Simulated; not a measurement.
# Cl10Pa2, a composed functional: a self-consistent calculation at fixed positions

Program: an electronic-structure code (development build), plane waves with its own PAW datasets. The cell is disordered. It was generated, and needn't be a real material.

## Input

Lengths are in Å, energies in eV and positions fractional. Keys for the starting density, mixing and convergence are left out.

```yaml
crystal:
  lattice:
    - [7.40961, -1.827586, -0.336433]
    - [-0.330937, 7.302946, 0.739791]
    - [0.993553, -0.982535, 7.202626]
  atoms:
    - { symbol: Cl, position: [0.87167, 0.520684, 0.886829] }
    - { symbol: Cl, position: [0.741809, 0.187407, 0.119188] }
    - { symbol: Cl, position: [0.593553, 0.929309, 0.842668] }
    - { symbol: Cl, position: [0.019818, 0.501101, 0.225965] }
    - { symbol: Cl, position: [0.154919, 0.387234, 0.65747] }
    - { symbol: Cl, position: [0.264136, 0.267269, 0.030523] }
    - { symbol: Cl, position: [0.520336, 0.536249, 0.772669] }
    - { symbol: Cl, position: [0.413392, 0.150597, 0.668337] }
    - { symbol: Cl, position: [0.79513, 0.279108, 0.529035] }
    - { symbol: Cl, position: [0.971528, 0.912125, 0.045784] }
    - { symbol: Pa, position: [0.986093, 0.881804, 0.538023] }
    - { symbol: Pa, position: [0.478964, 0.730927, 0.301326] }
kpoints:
  mp_grid: { grid: [3, 3, 3], shift: [0.5, 0.0, 0.5] }
magnetization:
  spin_polarized: false
scf:
  occupations: { method: fermi_dirac }
  lower_state_search: "off"
hamiltonian:
  pseudopotentials: { kind: paw }
  xc: { exchange: pbe, correlation: lyp }
basis:
  ecutwfc: 420
```

## Result

- Free energy: -38062.2810 eV per cell, -3171.8567 eV per atom (its zero depends on the PAW datasets)
- Energy extrapolated to zero smearing: -38061.7027 eV per cell
- Valence electrons: 96
- k-points at the start of the run: 14
- Spin: not polarised

Electrons near each atom are the smooth valence density's integral over a sphere (radii in Å: Cl 1.28, Pa 1.40). The spheres may overlap, only waves up to 11 Å⁻¹ are summed, and the values aren't ionic charges.

| Atom | Electrons |
|---|---|
| Cl 1 | 5.99 |
| Cl 2 | 6.01 |
| Cl 3 | 6.02 |
| Cl 4 | 6.02 |
| Cl 5 | 6.01 |
| Cl 6 | 6.01 |
| Cl 7 | 5.99 |
| Cl 8 | 6.01 |
| Cl 9 | 6.00 |
| Cl 10 | 6.03 |
| Pa 11 | 9.41 |
| Pa 12 | 9.44 |

Long-wave Fourier components of the smooth valence density, as its integral over the cell times exp(-iG·r), in electrons:

| h k l | d, Å | Re | Im |
|---|---|---|---|
| 0 0 1 | 7.284 | 1.02 | 6.60 |
| 1 0 0 | 7.273 | 4.46 | 6.23 |
| 0 1 0 | 7.041 | -1.77 | -2.20 |
| 1 -1 0 | 5.975 | 0.78 | 5.72 |
| 1 0 1 | 5.466 | -0.98 | -2.25 |
| 0 1 -1 | 5.078 | -8.46 | -2.52 |
| 0 1 1 | 5.046 | 5.56 | -3.40 |
| 1 0 -1 | 4.877 | -1.88 | 7.41 |
| 1 -1 1 | 4.860 | 10.1 | 8.28 |
| 1 1 0 | 4.466 | -4.30 | 2.66 |
| 1 -1 -1 | 4.411 | -6.50 | -7.28 |
| 1 1 1 | 3.924 | -11.0 | -6.30 |
| 1 1 -1 | 3.700 | -4.48 | 8.35 |
| 2 -1 0 | 3.685 | 1.01 | -24.5 |

This state isn't known to be the ground state.
